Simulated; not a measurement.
# MgSn3, PBE: a self-consistent calculation at fixed positions

Program: an electronic-structure code (development build), plane waves with its own PAW datasets. The cell is a known structure type with other elements put in, at an estimated volume. It was generated, and needn't be a real material.

## Input

Lengths are in Å, energies in eV and positions fractional. Keys for the starting density, mixing and convergence are left out.

```yaml
crystal:
  lattice:
    - [4.470583, 0.0, 0.0]
    - [0.0, 4.470583, 0.0]
    - [0.0, 0.0, 4.470583]
  atoms:
    - { symbol: Mg, position: [0.0, 0.0, 0.0] }
    - { symbol: Sn, position: [0.0, 0.5, 0.5] }
    - { symbol: Sn, position: [0.5, 0.0, 0.5] }
    - { symbol: Sn, position: [0.5, 0.5, 0.0] }
kpoints:
  mp_grid: { grid: [4, 4, 4], shift: [0.5, 0.5, 0.5] }
magnetization:
  spin_polarized: false
scf:
  occupations: { method: fermi_dirac }
  lower_state_search: "off"
hamiltonian:
  pseudopotentials: { kind: paw }
  xc: pbe
basis:
  ecutwfc: 420
```

## Result

- Free energy: -19996.2851 eV per cell, -4999.0713 eV per atom (its zero depends on the PAW datasets)
- Energy extrapolated to zero smearing: -19996.2828 eV per cell
- Valence electrons: 52
- k-points at the start of the run: 4
- Spin: not polarised

Electrons near each atom are the smooth valence density's integral over a sphere (radii in Å: Mg 1.40, Sn 1.40). The spheres may overlap, only waves up to 11 Å⁻¹ are summed, and the values aren't ionic charges.

| Atom | Electrons |
|---|---|
| Mg 1 | 8.92 |
| Sn 2 | 12.30 |
| Sn 3 | 12.30 |
| Sn 4 | 12.30 |

Long-wave Fourier components of the smooth valence density, as its integral over the cell times exp(-iG·r), in electrons:

| h k l | d, Å | Re | Im |
|---|---|---|---|
| 0 0 1 | 4.471 | -2.39 | 0.00 |
| 0 1 0 | 4.471 | -2.39 | 0.00 |
| 1 0 0 | 4.471 | -2.39 | 0.00 |
| 0 1 1 | 3.161 | -1.32 | 0.00 |
| 0 1 -1 | 3.161 | -1.32 | 0.00 |
| 1 0 1 | 3.161 | -1.32 | 0.00 |
| 1 0 -1 | 3.161 | -1.32 | 0.00 |
| 1 1 0 | 3.161 | -1.32 | 0.00 |
| 1 -1 0 | 3.161 | -1.32 | 0.00 |
| 1 1 1 | 2.581 | 27.7 | 0.00 |
| 1 1 -1 | 2.581 | 27.7 | 0.00 |
| 1 -1 1 | 2.581 | 27.7 | 0.00 |
| 1 -1 -1 | 2.581 | 27.7 | 0.00 |
| 0 0 2 | 2.235 | 24.0 | 0.00 |

This state isn't known to be the ground state.
